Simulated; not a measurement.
# Ag4As8Ce4, r2SCAN: a self-consistent calculation at fixed positions

Program: an electronic-structure code (development build), plane waves with its own PAW datasets. The cell is a slab in vacuum. It was generated, and needn't be a real material.

## Input

Lengths are in Å, energies in eV and positions fractional. Keys for the starting density, mixing and convergence are left out.

```yaml
crystal:
  lattice:
    - [3.904003, 0.0, 0.0]
    - [0.369125, 10.586781, 0.0]
    - [0.0, 0.0, 22.79708516]
  atoms:
    - { symbol: Ag, position: [0.261149, 0.004713, 0.45540276] }
    - { symbol: Ag, position: [0.265221, 0.012283, 0.62655189] }
    - { symbol: Ag, position: [0.744064, 0.998688, 0.3757463] }
    - { symbol: Ag, position: [0.762791, 0.013749, 0.54022246] }
    - { symbol: As, position: [0.252683, 0.175401, 0.37285469] }
    - { symbol: As, position: [0.279342, 0.184819, 0.54122258] }
    - { symbol: As, position: [0.765837, 0.831763, 0.45830019] }
    - { symbol: As, position: [0.767613, 0.83547, 0.62632447] }
    - { symbol: Ce, position: [0.251827, 0.731555, 0.37436938] }
    - { symbol: Ce, position: [0.267205, 0.744, 0.54103003] }
    - { symbol: Ce, position: [0.755253, 0.280148, 0.45812921] }
    - { symbol: Ce, position: [0.775535, 0.283545, 0.62448775] }
    - { symbol: As, position: [0.268215, 0.505131, 0.45778395] }
    - { symbol: As, position: [0.264686, 0.519917, 0.62714532] }
    - { symbol: As, position: [0.754309, 0.504019, 0.3734365] }
    - { symbol: As, position: [0.772495, 0.506224, 0.53974523] }
kpoints:
  mp_grid: { grid: [5, 2, 1], shift: [0.5, 0.5, 0.0] }
magnetization:
  spin_polarized: false
scf:
  occupations: { method: fermi_dirac, width: 0.0801 }
  lower_state_search: standard
hamiltonian:
  pseudopotentials: { kind: paw }
  xc: r2scan
efield:
  axis: 3
  dipole_correction: true
basis:
  ecutwfc: 500
```

## Result

- Free energy: -95697.2421 eV per cell, -5981.0776 eV per atom (its zero depends on the PAW datasets)
- Energy extrapolated to zero smearing: -95696.9939 eV per cell
- Valence electrons: 244
- k-points at the start of the run: 5
- Spin: not polarised

Electrons near each atom are the smooth valence density's integral over a sphere (radii in Å: Ag 1.40, As 1.40, Ce 1.40). The spheres may overlap, only waves up to 11 Å⁻¹ are summed, and the values aren't ionic charges.

| Atom | Electrons |
|---|---|
| Ag 1 | 18.35 |
| Ag 2 | 18.11 |
| Ag 3 | 18.18 |
| Ag 4 | 18.30 |
| As 5 | 14.05 |
| As 6 | 14.37 |
| As 7 | 14.40 |
| As 8 | 14.05 |
| Ce 9 | 9.32 |
| Ce 10 | 9.37 |
| Ce 11 | 9.37 |
| Ce 12 | 9.31 |
| As 13 | 14.10 |
| As 14 | 13.89 |
| As 15 | 13.95 |
| As 16 | 14.07 |

Long-wave Fourier components of the smooth valence density, as its integral over the cell times exp(-iG·r), in electrons:

| h k l | d, Å | Re | Im |
|---|---|---|---|
| 0 0 1 | 22.797 | -201 | -0.71 |
| 0 0 2 | 11.399 | 100 | 1.44 |
| 0 1 0 | 10.587 | 36.2 | -0.98 |
| 0 1 1 | 9.602 | -32.1 | 0.97 |
| 0 1 -1 | 9.602 | -28.0 | 1.22 |
| 0 1 2 | 7.757 | 16.9 | -0.89 |
| 0 1 -2 | 7.757 | 13.3 | -1.78 |
| 0 0 3 | 7.599 | 1.50 | -2.02 |
| 0 1 3 | 6.173 | 2.41 | 0.53 |
| 0 1 -3 | 6.173 | -1.37 | 2.35 |
| 0 0 4 | 5.699 | -52.3 | 2.11 |
| 0 2 0 | 5.293 | 55.1 | -5.19 |
| 0 2 1 | 5.156 | -54.3 | 3.93 |
| 0 2 -1 | 5.156 | -36.5 | 4.00 |

This state isn't known to be the ground state.
